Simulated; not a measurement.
# F2Ni2I6, r2SCAN: a self-consistent calculation at fixed positions

Program: an electronic-structure code (development build), plane waves with its own PAW datasets. The cell is a known structure type with other elements put in, then strained and with its atoms displaced. It was generated, and needn't be a real material.

## Input

Lengths are in Å, energies in eV and positions fractional. Keys for the starting density, mixing and convergence are left out.

```yaml
crystal:
  lattice:
    - [7.336782, 0.063025, 0.001357]
    - [-3.61381, 6.149322, -0.001387]
    - [0.001137, -0.000686, 6.158399]
  atoms:
    - { symbol: F, position: [0.333682, 0.690351, 0.790668] }
    - { symbol: F, position: [0.677329, 0.267832, 0.262404] }
    - { symbol: Ni, position: [0.052994, 0.018736, 0.952599] }
    - { symbol: Ni, position: [0.036385, 0.015094, 0.515658] }
    - { symbol: I, position: [0.205787, 0.328753, 0.226114] }
    - { symbol: I, position: [0.828627, 0.121741, 0.756451] }
    - { symbol: I, position: [0.685943, 0.828997, 0.242191] }
    - { symbol: I, position: [0.844894, 0.659627, 0.712392] }
    - { symbol: I, position: [0.156334, 0.855575, 0.221174] }
    - { symbol: I, position: [0.323235, 0.194369, 0.782412] }
kpoints:
  mp_grid: { grid: [3, 3, 3], shift: [0.5, 0.5, 0.5] }
magnetization:
  spin_polarized: false
scf:
  occupations: { method: gaussian, width: 0.128 }
  lower_state_search: "off"
hamiltonian:
  pseudopotentials: { kind: paw }
  xc: r2scan
basis:
  ecutwfc: 500
```

## Result

- Free energy: -58470.5538 eV per cell, -5847.0554 eV per atom (its zero depends on the PAW datasets)
- Energy extrapolated to zero smearing: -58470.5159 eV per cell
- Valence electrons: 152
- k-points at the start of the run: 14
- Spin: not polarised

Electrons near each atom are the smooth valence density's integral over a sphere (radii in Å: F 0.96, Ni 1.38, I 1.40). The spheres may overlap, only waves up to 11 Å⁻¹ are summed, and the values aren't ionic charges.

| Atom | Electrons |
|---|---|
| F 1 | 6.57 |
| F 2 | 6.57 |
| Ni 3 | 18.54 |
| Ni 4 | 17.83 |
| I 5 | 15.02 |
| I 6 | 15.09 |
| I 7 | 14.95 |
| I 8 | 15.06 |
| I 9 | 15.11 |
| I 10 | 15.45 |

Long-wave Fourier components of the smooth valence density, as its integral over the cell times exp(-iG·r), in electrons:

| h k l | d, Å | Re | Im |
|---|---|---|---|
| 1 0 0 | 6.357 | 40.8 | -9.83 |
| 1 -1 0 | 6.261 | 49.8 | -6.27 |
| 0 1 0 | 6.180 | 46.5 | -3.91 |
| 0 0 1 | 6.158 | 6.21 | 6.01 |
| 1 0 1 | 4.424 | -10.8 | -3.22 |
| 1 0 -1 | 4.423 | 5.58 | -18.5 |
| 1 -1 1 | 4.391 | 7.93 | 6.04 |
| 1 -1 -1 | 4.389 | -7.69 | -3.13 |
| 0 1 -1 | 4.363 | -6.06 | -6.40 |
| 0 1 1 | 4.362 | 11.1 | 0.52 |
| 2 -1 0 | 3.668 | 14.0 | -24.0 |
| 1 1 0 | 3.619 | 15.2 | -2.21 |
| 1 -2 0 | 3.566 | 17.5 | 4.85 |
| 2 0 0 | 3.179 | -19.1 | -10.2 |

This state isn't known to be the ground state.
